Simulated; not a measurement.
# F8H6K2, a composed functional: a self-consistent calculation at fixed positions

Program: an electronic-structure code (development build), plane waves with its own PAW datasets. The cell is disordered. It was generated, and needn't be a real material.

## Input

Lengths are in Å, energies in eV and positions fractional. Keys for the starting density, mixing and convergence are left out.

```yaml
crystal:
  lattice:
    - [5.378961, -0.423215, -0.219098]
    - [-0.924417, 6.11992, 0.357504]
    - [-0.82431, -0.405162, 6.557252]
  atoms:
    - { symbol: F, position: [0.470756, 0.208257, 0.833492] }
    - { symbol: F, position: [0.362225, 0.641195, 0.915335] }
    - { symbol: F, position: [0.669826, 0.463433, 0.989745] }
    - { symbol: F, position: [0.390349, 0.592247, 0.411613] }
    - { symbol: F, position: [0.217707, 0.317431, 0.273436] }
    - { symbol: F, position: [0.213024, 0.816527, 0.341452] }
    - { symbol: H, position: [0.890695, 0.362926, 0.15516] }
    - { symbol: H, position: [0.560796, 0.962666, 0.592386] }
    - { symbol: H, position: [0.400006, 0.454345, 0.738383] }
    - { symbol: H, position: [0.361788, 0.92653, 0.855624] }
    - { symbol: H, position: [0.855996, 0.996526, 0.532568] }
    - { symbol: H, position: [0.093316, 0.575465, 0.147288] }
    - { symbol: F, position: [0.219445, 0.929469, 0.60704] }
    - { symbol: F, position: [0.556935, 0.118022, 0.241248] }
    - { symbol: K, position: [0.891747, 0.9557, 0.976381] }
    - { symbol: K, position: [0.883149, 0.458502, 0.566842] }
kpoints:
  mp_grid: { grid: [4, 3, 3], shift: [0.5, 0.0, 0.0] }
magnetization:
  spin_polarized: false
scf:
  occupations: { method: fermi_dirac }
  lower_state_search: "off"
hamiltonian:
  pseudopotentials: { kind: paw }
  xc: { exchange: r2scan, correlation: pbe }
basis:
  ecutwfc: 500
```

## Result

- Free energy: -9637.2514 eV per cell, -602.3282 eV per atom (its zero depends on the PAW datasets)
- Energy extrapolated to zero smearing: -9637.1154 eV per cell
- Valence electrons: 80
- k-points at the start of the run: 18
- Spin: not polarised

Electrons near each atom are the smooth valence density's integral over a sphere (radii in Å: F 0.96, H 0.66, K 1.40). The spheres may overlap, only waves up to 11 Å⁻¹ are summed, and the values aren't ionic charges.

| Atom | Electrons |
|---|---|
| F 1 | 6.58 |
| F 2 | 6.58 |
| F 3 | 6.56 |
| F 4 | 6.51 |
| F 5 | 6.50 |
| F 6 | 6.51 |
| H 7 | 0.36 |
| H 8 | 0.38 |
| H 9 | 0.29 |
| H 10 | 0.33 |
| H 11 | 0.43 |
| H 12 | 0.34 |
| F 13 | 6.57 |
| F 14 | 6.54 |
| K 15 | 7.79 |
| K 16 | 7.79 |

Long-wave Fourier components of the smooth valence density, as its integral over the cell times exp(-iG·r), in electrons:

| h k l | d, Å | Re | Im |
|---|---|---|---|
| 0 0 1 | 6.535 | 1.02 | -3.93 |
| 0 1 0 | 6.035 | -3.15 | -0.61 |
| 1 0 0 | 5.190 | -10.4 | -12.1 |
| 0 1 -1 | 4.483 | 3.05 | -5.19 |
| 1 -1 0 | 4.473 | -6.66 | -8.05 |
| 1 0 -1 | 4.424 | -0.71 | 12.3 |
| 0 1 1 | 4.386 | -1.23 | -3.90 |
| 1 -1 -1 | 3.920 | 3.19 | -0.26 |
| 1 0 1 | 3.780 | -12.2 | 11.9 |
| 1 1 0 | 3.553 | 13.7 | 2.62 |
| 1 -1 1 | 3.498 | 18.2 | 2.57 |
| 1 1 -1 | 3.296 | -2.08 | 6.53 |
| 0 0 2 | 3.268 | 4.53 | 12.4 |
| 0 2 0 | 3.017 | 8.45 | 2.10 |

This state isn't known to be the ground state.
